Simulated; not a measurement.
# Er4Tl4SrHGeGa, PBE: a self-consistent calculation at fixed positions

Program: an electronic-structure code (development build), plane waves with its own PAW datasets. The cell is a stack of two films. It was generated, and needn't be a real material.

## Input

Lengths are in Å, energies in eV and positions fractional. Keys for the starting density, mixing and convergence are left out.

```yaml
crystal:
  lattice:
    - [4.135725, 0.105736, -0.021685]
    - [-0.115688, -4.49444, 0.067564]
    - [-0.093655, -0.266702, 17.116417]
  atoms:
    - { symbol: Er, position: [0.281329, 0.520891, 0.043801] }
    - { symbol: Er, position: [0.269476, 0.510628, 0.215535] }
    - { symbol: Er, position: [0.263429, 0.519934, 0.389972] }
    - { symbol: Er, position: [0.26842, 0.530228, 0.566742] }
    - { symbol: Tl, position: [0.776606, 0.030096, 0.131043] }
    - { symbol: Tl, position: [0.768123, 0.038896, 0.301146] }
    - { symbol: Tl, position: [0.775911, 0.018208, 0.473754] }
    - { symbol: Tl, position: [0.771372, 0.026777, 0.650926] }
    - { symbol: Sr, position: [0.632674, 0.307978, 0.748302] }
    - { symbol: H, position: [0.132763, 0.211498, 0.83042] }
    - { symbol: Ge, position: [0.632707, 0.753285, 0.923234] }
    - { symbol: Ga, position: [0.134335, 0.870011, 0.8384] }
kpoints:
  mp_grid: { grid: [4, 4, 1], shift: [0.0, 0.5, 0.5] }
magnetization:
  spin_polarized: false
scf:
  occupations: { method: fermi_dirac }
  lower_state_search: "off"
hamiltonian:
  pseudopotentials: { kind: paw }
  xc: pbe
basis:
  ecutwfc: 420
```

## Result

- Free energy: -105756.7101 eV per cell, -8813.0592 eV per atom (its zero depends on the PAW datasets)
- Energy extrapolated to zero smearing: -105755.6046 eV per cell
- Valence electrons: 178
- k-points at the start of the run: 8
- Spin: not polarised

Electrons near each atom are the smooth valence density's integral over a sphere (radii in Å: Er 1.40, Tl 1.40, Sr 1.40, H 0.66, Ge 1.40, Ga 1.40). The spheres may overlap, only waves up to 11 Å⁻¹ are summed, and the values aren't ionic charges.

| Atom | Electrons |
|---|---|
| Er 1 | 20.02 |
| Er 2 | 20.05 |
| Er 3 | 20.03 |
| Er 4 | 19.98 |
| Tl 5 | 11.37 |
| Tl 6 | 11.41 |
| Tl 7 | 11.39 |
| Tl 8 | 11.69 |
| Sr 9 | 8.49 |
| H 10 | 0.70 |
| Ge 11 | 12.86 |
| Ga 12 | 12.19 |

Long-wave Fourier components of the smooth valence density, as its integral over the cell times exp(-iG·r), in electrons:

| h k l | d, Å | Re | Im |
|---|---|---|---|
| 0 0 1 | 17.110 | -6.91 | -17.3 |
| 0 0 2 | 8.555 | 6.23 | -4.09 |
| 0 0 3 | 5.703 | -4.70 | 5.80 |
| 0 1 0 | 4.489 | -27.2 | 14.7 |
| 0 1 1 | 4.374 | -4.09 | 34.0 |
| 0 1 -1 | 4.310 | 7.33 | -7.41 |
| 0 0 4 | 4.277 | -9.90 | -7.56 |
| 1 0 0 | 4.131 | -7.97 | -27.4 |
| 0 1 2 | 4.025 | -31.3 | 23.5 |
| 1 0 -1 | 4.025 | 12.1 | 0.56 |
| 1 0 1 | 4.007 | -21.9 | 1.48 |
| 0 1 -2 | 3.926 | -1.28 | 4.27 |
| 1 0 -2 | 3.734 | -4.00 | -12.7 |
| 1 0 2 | 3.707 | -7.99 | -9.26 |

This state isn't known to be the ground state.
